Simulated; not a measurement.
# Se2O4, HSE06: a self-consistent calculation at fixed positions

Program: an electronic-structure code (development build), plane waves with its own PAW datasets. The cell is a known structure type with other elements put in, then strained and with its atoms displaced. It was generated, and needn't be a real material.

## Input

Lengths are in Å, energies in eV and positions fractional. Keys for the starting density, mixing and convergence are left out.

```yaml
crystal:
  lattice:
    - [-6.56623, -0.031524, 0.068442]
    - [-0.05004, -3.126491, 3.242853]
    - [-0.019191, 3.158996, 3.2743]
  atoms:
    - { symbol: Se, position: [0.994908, 0.995466, 0.995642] }
    - { symbol: Se, position: [0.49914, 0.499973, 0.50882] }
    - { symbol: O, position: [0.864305, 0.96728, 0.269792] }
    - { symbol: O, position: [0.143295, 0.271771, 0.969329] }
    - { symbol: O, position: [0.64289, 0.462587, 0.767901] }
    - { symbol: O, position: [0.357194, 0.763918, 0.472775] }
kpoints:
  mp_grid: { grid: [2, 2, 2], shift: [0, 0, 0] }
magnetization:
  spin_polarized: false
scf:
  occupations: { method: fermi_dirac }
hamiltonian:
  pseudopotentials: { kind: paw }
  xc: hse06
basis:
  ecutwfc: 420
```

## Result

The hybrid ran on the mesh above. Its free energy and density were then corrected to a 3×4×4 mesh, by adding the change that a PBE run showed between the two meshes.

- Free energy: -13201.1563 eV per cell, -2200.1927 eV per atom (its zero depends on the PAW datasets)
- Valence electrons: 56
- k-points at the start of the run: 8
- Spin: not polarised

Electrons near each atom are the smooth valence density's integral over a sphere (radii in Å: Se 1.40, O 0.95). The spheres may overlap, only waves up to 11 Å⁻¹ are summed, and the values aren't ionic charges.

| Atom | Electrons |
|---|---|
| Se 1 | 17.11 |
| Se 2 | 17.59 |
| O 3 | 5.92 |
| O 4 | 5.78 |
| O 5 | 5.92 |
| O 6 | 5.95 |

Long-wave Fourier components of the smooth valence density, as its integral over the cell times exp(-iG·r), in electrons:

| h k l | d, Å | Re | Im |
|---|---|---|---|
| 1 0 0 | 6.565 | 0.18 | 0.18 |
| 0 0 1 | 4.547 | -0.09 | 1.18 |
| 0 1 0 | 4.501 | -0.25 | 0.19 |
| 1 0 1 | 3.751 | 29.1 | -5.01 |
| 1 1 0 | 3.750 | 29.5 | -3.84 |
| 1 0 -1 | 3.725 | 29.2 | 5.86 |
| 1 -1 0 | 3.675 | 29.0 | 4.80 |
| 2 0 0 | 3.282 | 18.6 | 0.92 |
| 0 1 1 | 3.258 | 23.7 | -18.4 |
| 0 1 -1 | 3.143 | 16.2 | 0.49 |
| 1 1 1 | 2.943 | -0.37 | 1.48 |
| 1 -1 -1 | 2.894 | -0.02 | -0.50 |
| 1 1 -1 | 2.845 | -13.1 | -0.33 |
| 1 -1 1 | 2.824 | 12.6 | 0.37 |

This state isn't known to be the ground state.
